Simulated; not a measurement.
# Tb2Cd4, a composed functional: a self-consistent calculation at fixed positions

Program: an electronic-structure code (development build), plane waves with its own PAW datasets. The cell is disordered. It was generated, and needn't be a real material.

## Input

Lengths are in Å, energies in eV and positions fractional. Keys for the starting density, mixing and convergence are left out.

```yaml
crystal:
  lattice:
    - [5.15041, 0.233767, -0.377469]
    - [0.157784, 5.384982, 0.508982]
    - [0.106579, -0.262878, 5.381867]
  atoms:
    - { symbol: Tb, position: [0.582728, 0.052099, 0.33861] }
    - { symbol: Tb, position: [0.5025, 0.571159, 0.986253] }
    - { symbol: Cd, position: [0.306947, 0.088359, 0.811002] }
    - { symbol: Cd, position: [0.90452, 0.41057, 0.630667] }
    - { symbol: Cd, position: [0.103703, 0.768455, 0.3373] }
    - { symbol: Cd, position: [0.034822, 0.315649, 0.158581] }
kpoints:
  mp_grid: { grid: [4, 4, 4], shift: [0.5, 0.5, 0.0] }
magnetization:
  spin_polarized: false
scf:
  occupations: { method: fermi_dirac }
  lower_state_search: standard
hamiltonian:
  pseudopotentials: { kind: paw }
  xc: { exchange: r2scan, correlation: pbe }
basis:
  ecutwfc: 500
```

## Result

- Free energy: -52970.3760 eV per cell, -8828.3960 eV per atom (its zero depends on the PAW datasets)
- Energy extrapolated to zero smearing: -52970.2226 eV per cell
- Valence electrons: 118
- k-points at the start of the run: 32
- Spin: not polarised

Electrons near each atom are the smooth valence density's integral over a sphere (radii in Å: Tb 1.40, Cd 1.40). The spheres may overlap, only waves up to 11 Å⁻¹ are summed, and the values aren't ionic charges.

| Atom | Electrons |
|---|---|
| Tb 1 | 16.88 |
| Tb 2 | 16.86 |
| Cd 3 | 18.94 |
| Cd 4 | 18.89 |
| Cd 5 | 18.89 |
| Cd 6 | 19.03 |

Long-wave Fourier components of the smooth valence density, as its integral over the cell times exp(-iG·r), in electrons:

| h k l | d, Å | Re | Im |
|---|---|---|---|
| 0 1 0 | 5.392 | -4.18 | -15.4 |
| 0 0 1 | 5.374 | 2.42 | -12.6 |
| 1 0 0 | 5.149 | 9.67 | -12.7 |
| 0 1 1 | 3.905 | 1.13 | -10.8 |
| 1 1 0 | 3.861 | -13.6 | -21.0 |
| 1 0 -1 | 3.832 | -18.0 | -1.62 |
| 0 1 -1 | 3.715 | -19.6 | 0.48 |
| 1 0 1 | 3.614 | -13.9 | -21.1 |
| 1 -1 0 | 3.600 | -23.6 | -5.59 |
| 1 1 -1 | 3.148 | -19.3 | -7.81 |
| 1 1 1 | 3.123 | 29.2 | -23.6 |
| 1 -1 -1 | 3.100 | 13.8 | 1.06 |
| 1 -1 1 | 2.893 | 42.8 | 22.8 |
| 0 2 0 | 2.696 | 5.43 | -2.58 |

This state isn't known to be the ground state.
